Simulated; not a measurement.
# Bi2F10, a composed functional: a self-consistent calculation at fixed positions

Program: an electronic-structure code (development build), plane waves with its own PAW datasets. The cell is strained, with displaced atoms. It was generated, and needn't be a real material.

## Input

Lengths are in Å, energies in eV and positions fractional. Keys for the starting density, mixing and convergence are left out.

```yaml
crystal:
  lattice:
    - [0.086117, 6.240414, 3.982867]
    - [3.268473, -3.201677, 2.181318]
    - [3.150732, 3.185865, -2.025893]
  atoms:
    - { symbol: Bi, position: [0.014288, 0.993515, 0.992604] }
    - { symbol: Bi, position: [0.502231, 0.494828, 0.475547] }
    - { symbol: F, position: [0.266518, 0.237175, 0.763105] }
    - { symbol: F, position: [0.737506, 0.776369, 0.249004] }
    - { symbol: F, position: [0.037387, 0.21401, 0.340852] }
    - { symbol: F, position: [0.526714, 0.705195, 0.855963] }
    - { symbol: F, position: [0.1334, 0.780676, 0.069697] }
    - { symbol: F, position: [0.628381, 0.247163, 0.563972] }
    - { symbol: F, position: [0.456361, 0.25271, 0.206251] }
    - { symbol: F, position: [0.940411, 0.716223, 0.653018] }
    - { symbol: F, position: [0.355498, 0.718902, 0.471826] }
    - { symbol: F, position: [0.861182, 0.246766, 0.9622] }
kpoints:
  mp_grid: { grid: [3, 4, 4], shift: [0.5, 0.0, 0.0] }
magnetization:
  spin_polarized: false
scf:
  occupations: { method: fermi_dirac, width: 0.0498 }
  lower_state_search: "off"
hamiltonian:
  pseudopotentials: { kind: paw }
  xc: { exchange: { slater: 0.4, pbe: 0.6 }, correlation: lda }
basis:
  ecutwfc: 420
```

## Result

- Free energy: -32732.3220 eV per cell, -2727.6935 eV per atom (its zero depends on the PAW datasets)
- Energy extrapolated to zero smearing: -32732.3220 eV per cell
- Valence electrons: 100
- k-points at the start of the run: 26
- Spin: not polarised

Electrons near each atom are the smooth valence density's integral over a sphere (radii in Å: Bi 1.40, F 0.96). The spheres may overlap, only waves up to 11 Å⁻¹ are summed, and the values aren't ionic charges.

| Atom | Electrons |
|---|---|
| Bi 1 | 13.81 |
| Bi 2 | 14.32 |
| F 3 | 6.80 |
| F 4 | 6.78 |
| F 5 | 6.73 |
| F 6 | 6.67 |
| F 7 | 6.86 |
| F 8 | 6.70 |
| F 9 | 6.92 |
| F 10 | 6.62 |
| F 11 | 6.81 |
| F 12 | 6.65 |

Long-wave Fourier components of the smooth valence density, as the integral over the cell of the density times exp(-iG·r), in electrons:

| h k l | d, Å | Re | Im |
|---|---|---|---|
| 1 0 0 | 6.755 | -1.54 | -0.93 |
| 0 1 0 | 4.828 | 0.00 | -0.47 |
| 0 0 1 | 4.622 | -0.97 | -2.11 |
| 1 -1 0 | 4.506 | 24.1 | -2.73 |
| 1 0 1 | 4.490 | 25.1 | -0.16 |
| 1 -1 1 | 3.797 | 2.53 | -2.30 |
| 1 1 0 | 3.527 | 21.0 | 0.07 |
| 0 1 -1 | 3.489 | 19.7 | 3.44 |
| 2 0 0 | 3.377 | 22.3 | 0.70 |
| 1 0 -1 | 3.374 | 19.1 | -0.95 |
| 2 0 1 | 3.224 | -4.50 | -4.07 |
| 0 1 1 | 3.207 | 16.4 | -1.17 |
| 2 -1 0 | 3.171 | -3.24 | -3.09 |
| 2 -1 1 | 3.155 | 14.9 | -1.30 |

This state isn't known to be the ground state.
